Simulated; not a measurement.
# TbCe7O16, PBE +U: a self-consistent calculation at fixed positions

Program: an electronic-structure code (development build), plane waves with its own PAW datasets. The cell is a crystal's, with a point defect. It was generated, and needn't be a real material.

## Input

Lengths are in Å, energies in eV and positions fractional. Keys for the starting density, mixing and convergence are left out.

```yaml
crystal:
  lattice:
    - [0.0, 5.43933913, 5.43933913]
    - [5.43933913, 0.0, 5.43933913]
    - [5.43933913, 5.43933913, 0.0]
  atoms:
    - { symbol: Tb, position: [0.0, 0.0, 0.0], spin: 7.0 }
    - { symbol: Ce, position: [0.0, 0.0, 0.5] }
    - { symbol: Ce, position: [0.0, 0.5, 0.0] }
    - { symbol: Ce, position: [0.0, 0.5, 0.5] }
    - { symbol: Ce, position: [0.5, 0.0, 0.0] }
    - { symbol: Ce, position: [0.5, 0.0, 0.5] }
    - { symbol: Ce, position: [0.5, 0.5, 0.0] }
    - { symbol: Ce, position: [0.5, 0.5, 0.5] }
    - { symbol: O, position: [0.125, 0.125, 0.125] }
    - { symbol: O, position: [0.125, 0.125, 0.625] }
    - { symbol: O, position: [0.125, 0.625, 0.125] }
    - { symbol: O, position: [0.125, 0.625, 0.625] }
    - { symbol: O, position: [0.625, 0.125, 0.125] }
    - { symbol: O, position: [0.625, 0.125, 0.625] }
    - { symbol: O, position: [0.625, 0.625, 0.125] }
    - { symbol: O, position: [0.625, 0.625, 0.625] }
    - { symbol: O, position: [0.375, 0.375, 0.375] }
    - { symbol: O, position: [0.375, 0.375, 0.875] }
    - { symbol: O, position: [0.375, 0.875, 0.375] }
    - { symbol: O, position: [0.375, 0.875, 0.875] }
    - { symbol: O, position: [0.875, 0.375, 0.375] }
    - { symbol: O, position: [0.875, 0.375, 0.875] }
    - { symbol: O, position: [0.875, 0.875, 0.375] }
    - { symbol: O, position: [0.875, 0.875, 0.875] }
kpoints:
  mp_grid: { grid: [3, 3, 3], shift: [0.0, 0.0, 0.0] }
magnetization:
  spin_polarized: true
scf:
  occupations: { method: fermi_dirac }
hamiltonian:
  pseudopotentials: { kind: paw }
  xc: pbe
  hubbard:
    projectors: all-electron-ortho-atomic
    sites: [{ species: Tb, l: f, u_eff: 3.46 }]
basis:
  ecutwfc: 420
```

## Result

- Free energy: -65092.3448 eV per cell, -2712.1810 eV per atom (its zero depends on the PAW datasets)
- Energy extrapolated to zero smearing: -65092.2857 eV per cell
- Valence electrons: 199
- k-points at the start of the run: 4
- Spin: collinear
- Total spin moment of the cell: about 6.9 μB

Electrons near each atom are the smooth valence density's integral over a sphere (radii in Å: Tb 1.40, Ce 1.40, O 0.95). The spheres may overlap, only waves up to 11 Å⁻¹ are summed, and the values aren't ionic charges. The spin moments are the program's own, from other spheres that don't overlap.

| Atom | Electrons | Spin moment, μB |
|---|---|---|
| Tb 1 | 16.68 | 6.25 |
| Ce 2 | 9.43 | 0.00 |
| Ce 3 | 9.43 | 0.00 |
| Ce 4 | 9.43 | 0.00 |
| Ce 5 | 9.43 | 0.00 |
| Ce 6 | 9.43 | 0.00 |
| Ce 7 | 9.43 | 0.00 |
| Ce 8 | 9.44 | 0.00 |
| O 9 | 5.67 | 0.06 |
| O 10 | 5.67 | 0.06 |
| O 11 | 5.67 | 0.06 |
| O 12 | 5.68 | 0.00 |
| O 13 | 5.67 | 0.06 |
| O 14 | 5.68 | 0.00 |
| O 15 | 5.68 | 0.00 |
| O 16 | 5.68 | 0.00 |
| O 17 | 5.68 | 0.00 |
| O 18 | 5.68 | 0.00 |
| O 19 | 5.68 | 0.00 |
| O 20 | 5.67 | 0.06 |
| O 21 | 5.68 | 0.00 |
| O 22 | 5.67 | 0.06 |
| O 23 | 5.67 | 0.06 |
| O 24 | 5.67 | 0.06 |

Eigenvalues of the Hubbard occupation matrices (spin up; spin down):

- Tb 1 4f: 1.00 1.00 1.00 1.00 1.00 1.00 1.00; 0.02 0.02 0.02 0.04 0.04 0.04 0.59

Long-wave Fourier components of the smooth valence density, as its integral over the cell times exp(-iG·r), in electrons:

| h k l | d, Å | Re | Im |
|---|---|---|---|
| 0 0 1 | 6.281 | 7.06 | 0.00 |
| 0 1 0 | 6.281 | 7.06 | 0.00 |
| 1 0 0 | 6.281 | 7.06 | 0.00 |
| 1 1 1 | 6.281 | 7.06 | 0.00 |
| 0 1 1 | 5.439 | 7.06 | 0.00 |
| 1 0 1 | 5.439 | 7.06 | 0.00 |
| 1 1 0 | 5.439 | 7.06 | 0.00 |
| 1 2 1 | 3.846 | 6.98 | 0.00 |
| 2 1 1 | 3.846 | 6.98 | 0.00 |
| 0 1 -1 | 3.846 | 6.98 | 0.00 |
| 1 0 -1 | 3.846 | 6.98 | 0.00 |
| 1 1 2 | 3.846 | 6.98 | 0.00 |
| 1 -1 0 | 3.846 | 6.98 | 0.00 |
| 1 2 2 | 3.280 | 6.91 | 0.00 |

This state isn't known to be the ground state. An open f shell has many self-consistent states, and a run often ends in a higher one.
